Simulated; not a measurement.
# Sn4S2O8, a composed functional: a self-consistent calculation at fixed positions

Program: an electronic-structure code (development build), plane waves with its own PAW datasets. The cell is a known structure type with other elements put in, at an estimated volume. It was generated, and needn't be a real material.

## Input

Lengths are in Å, energies in eV and positions fractional. Keys for the starting density, mixing and convergence are left out.

```yaml
crystal:
  lattice:
    - [3.011135, 4.468537, 0.0]
    - [3.011135, -4.468537, 0.0]
    - [0.0, 0.0, -6.792911]
  atoms:
    - { symbol: Sn, position: [0.5, 0.5, 0.0] }
    - { symbol: Sn, position: [0.5, 0.5, 0.5] }
    - { symbol: Sn, position: [0.195, 0.805, 0.75] }
    - { symbol: Sn, position: [0.805, 0.195, 0.25] }
    - { symbol: S, position: [0.857, 0.143, 0.75] }
    - { symbol: S, position: [0.143, 0.857, 0.25] }
    - { symbol: O, position: [0.246, 0.754, 0.4425] }
    - { symbol: O, position: [0.754, 0.246, 0.9425] }
    - { symbol: O, position: [0.754, 0.246, 0.5575] }
    - { symbol: O, position: [0.246, 0.754, 0.0575] }
    - { symbol: O, position: [0.7354, 0.8134, 0.75] }
    - { symbol: O, position: [0.2646, 0.1866, 0.25] }
    - { symbol: O, position: [0.8134, 0.7354, 0.25] }
    - { symbol: O, position: [0.1866, 0.2646, 0.75] }
kpoints:
  mp_grid: { grid: [4, 4, 3], shift: [0.0, 0.0, 0.0] }
magnetization:
  spin_polarized: false
scf:
  occupations: { method: fermi_dirac, width: 0.0143 }
  lower_state_search: "off"
hamiltonian:
  pseudopotentials: { kind: paw }
  xc: { exchange: { slater: 0.84, rpw86: 0.16 }, correlation: lda }
basis:
  ecutwfc: 420
```

## Result

- Free energy: -29897.7559 eV per cell, -2135.5540 eV per atom (its zero depends on the PAW datasets)
- Energy extrapolated to zero smearing: -29897.7539 eV per cell
- Valence electrons: 116
- k-points at the start of the run: 14
- Spin: not polarised

Electrons near each atom are the smooth valence density's integral over a sphere (radii in Å: Sn 1.40, S 1.32, O 0.95). The spheres may overlap, only waves up to 11 Å⁻¹ are summed, and the values aren't ionic charges.

| Atom | Electrons |
|---|---|
| Sn 1 | 12.28 |
| Sn 2 | 12.28 |
| Sn 3 | 12.35 |
| Sn 4 | 12.35 |
| S 5 | 7.88 |
| S 6 | 7.88 |
| O 7 | 5.83 |
| O 8 | 5.83 |
| O 9 | 5.83 |
| O 10 | 5.83 |
| O 11 | 5.75 |
| O 12 | 5.75 |
| O 13 | 5.75 |
| O 14 | 5.75 |

Long-wave Fourier components of the smooth valence density, as its integral over the cell times exp(-iG·r), in electrons:

| h k l | d, Å | Re | Im |
|---|---|---|---|
| 1 0 0 | 4.994 | -5.87 | 0.00 |
| 0 1 0 | 4.994 | -5.87 | 0.00 |
| 1 -1 0 | 4.468 | 0.61 | 0.00 |
| 0 1 1 | 4.024 | -5.53 | 0.00 |
| 0 1 -1 | 4.024 | 5.53 | 0.00 |
| 1 0 1 | 4.024 | 5.53 | 0.00 |
| 1 0 -1 | 4.024 | -5.53 | 0.00 |
| 1 -1 1 | 3.733 | -3.67 | 0.00 |
| 1 -1 -1 | 3.733 | 3.67 | 0.00 |
| 0 0 2 | 3.397 | -10.5 | 0.00 |
| 1 1 0 | 3.011 | 38.1 | 0.00 |
| 0 1 2 | 2.808 | -25.3 | 0.00 |
| 0 1 -2 | 2.808 | -25.3 | 0.00 |
| 1 0 2 | 2.808 | -25.3 | 0.00 |

This state isn't known to be the ground state.
